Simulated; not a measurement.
# Ni4MgIn, PBE: a self-consistent calculation at fixed positions

Program: an electronic-structure code (development build), plane waves with its own PAW datasets. The cell is a known structure type with other elements put in, then strained and with its atoms displaced. It was generated, and needn't be a real material.

## Input

Lengths are in Å, energies in eV and positions fractional. Keys for the starting density, mixing and convergence are left out.

```yaml
crystal:
  lattice:
    - [-0.000109, 3.396135, 3.396425]
    - [3.395659, 0.00022, 3.396096]
    - [3.395588, 3.395735, 0.000291]
  atoms:
    - { symbol: Ni, position: [0.667549, 0.606752, 0.639929] }
    - { symbol: Ni, position: [0.134751, 0.614222, 0.593616] }
    - { symbol: Ni, position: [0.626413, 0.640737, 0.127079] }
    - { symbol: Ni, position: [0.710177, 0.095226, 0.585377] }
    - { symbol: Mg, position: [0.055212, 0.952842, 0.972493] }
    - { symbol: In, position: [0.246566, 0.232031, 0.248008] }
kpoints:
  mp_grid: { grid: [5, 5, 5], shift: [0.0, 0.0, 0.0] }
magnetization:
  spin_polarized: false
scf:
  occupations: { method: fermi_dirac }
  lower_state_search: "off"
hamiltonian:
  pseudopotentials: { kind: paw }
  xc: pbe
basis:
  ecutwfc: 420
```

## Result

- Free energy: -30880.7121 eV per cell, -5146.7853 eV per atom (its zero depends on the PAW datasets)
- Energy extrapolated to zero smearing: -30880.6029 eV per cell
- Valence electrons: 95
- k-points at the start of the run: 63
- Spin: not polarised

Electrons near each atom are the smooth valence density's integral over a sphere (radii in Å: Ni 1.38, Mg 1.40, In 1.40). The spheres may overlap, only waves up to 11 Å⁻¹ are summed, and the values aren't ionic charges.

| Atom | Electrons |
|---|---|
| Ni 1 | 18.06 |
| Ni 2 | 18.15 |
| Ni 3 | 17.99 |
| Ni 4 | 18.07 |
| Mg 5 | 9.22 |
| In 6 | 11.68 |

Long-wave Fourier components of the smooth valence density, as its integral over the cell times exp(-iG·r), in electrons:

| h k l | d, Å | Re | Im |
|---|---|---|---|
| 1 0 0 | 3.921 | -4.18 | 15.4 |
| 1 1 1 | 3.921 | -12.5 | -13.8 |
| 0 1 0 | 3.921 | -11.7 | 15.8 |
| 0 0 1 | 3.921 | -16.8 | 9.15 |
| 1 1 0 | 3.396 | 0.30 | -2.11 |
| 1 0 1 | 3.396 | -11.8 | -0.21 |
| 0 1 1 | 3.396 | -2.02 | 1.43 |
| 2 1 1 | 2.401 | 11.3 | -4.88 |
| 1 0 -1 | 2.401 | 8.22 | -10.6 |
| 1 2 1 | 2.401 | 11.0 | 5.27 |
| 1 -1 0 | 2.401 | 13.2 | 1.73 |
| 1 1 2 | 2.401 | 11.7 | 14.9 |
| 0 1 -1 | 2.401 | 12.0 | 4.09 |
| 2 1 0 | 2.048 | 20.2 | 21.2 |

This state isn't known to be the ground state.
